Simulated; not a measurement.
# MnRh2Sn, PBE: a self-consistent calculation at fixed positions

Program: an electronic-structure code (development build), plane waves with its own PAW datasets. The cell matches entry 1522970 of the Crystallography Open Database, at 0.999 times its volume per atom.

## Input

Lengths are in Å, energies in eV and positions fractional. Keys for the starting density, mixing and convergence are left out.

```yaml
crystal:
  lattice:
    - [0.0, 3.125098, 3.125098]
    - [3.125098, 0.0, 3.125098]
    - [3.125098, 3.125098, 0.0]
  atoms:
    - { symbol: Mn, position: [0.0, 0.0, 0.0] }
    - { symbol: Rh, position: [0.25, 0.25, 0.25] }
    - { symbol: Rh, position: [0.75, 0.75, 0.75] }
    - { symbol: Sn, position: [0.5, 0.5, 0.5] }
kpoints:
  mp_grid: { grid: [5, 5, 5], shift: [0.0, 0.0, 0.0] }
magnetization:
  spin_polarized: false
scf:
  occupations: { method: fermi_dirac }
  lower_state_search: "off"
hamiltonian:
  pseudopotentials: { kind: paw }
  xc: pbe
basis:
  ecutwfc: 420
```

## Result

- Free energy: -22728.6087 eV per cell, -5682.1522 eV per atom (its zero depends on the PAW datasets)
- Energy extrapolated to zero smearing: -22728.4193 eV per cell
- Valence electrons: 63
- k-points at the start of the run: 10
- Spin: not polarised

Electrons near each atom are the smooth valence density's integral over a sphere (radii in Å: Mn 1.40, Rh 1.40, Sn 1.40). The spheres may overlap, only waves up to 11 Å⁻¹ are summed, and the values aren't ionic charges.

| Atom | Electrons |
|---|---|
| Mn 1 | 14.44 |
| Rh 2 | 16.34 |
| Rh 3 | 16.34 |
| Sn 4 | 12.51 |

Long-wave Fourier components of the smooth valence density, as its integral over the cell times exp(-iG·r), in electrons:

| h k l | d, Å | Re | Im |
|---|---|---|---|
| 0 0 1 | 3.609 | 2.13 | 0.00 |
| 0 1 0 | 3.609 | 2.13 | 0.00 |
| 1 0 0 | 3.609 | 2.13 | 0.00 |
| 1 1 1 | 3.609 | 2.13 | 0.00 |
| 0 1 1 | 3.125 | -3.10 | 0.00 |
| 1 0 1 | 3.125 | -3.10 | 0.00 |
| 1 1 0 | 3.125 | -3.10 | 0.00 |
| 0 1 -1 | 2.210 | 29.5 | 0.00 |
| 1 0 -1 | 2.210 | 29.5 | 0.00 |
| 1 1 2 | 2.210 | 29.5 | 0.00 |
| 1 2 1 | 2.210 | 29.5 | 0.00 |
| 1 -1 0 | 2.210 | 29.5 | 0.00 |
| 2 1 1 | 2.210 | 29.5 | 0.00 |
| 0 1 2 | 1.885 | 2.22 | 0.00 |

This state isn't known to be the ground state.
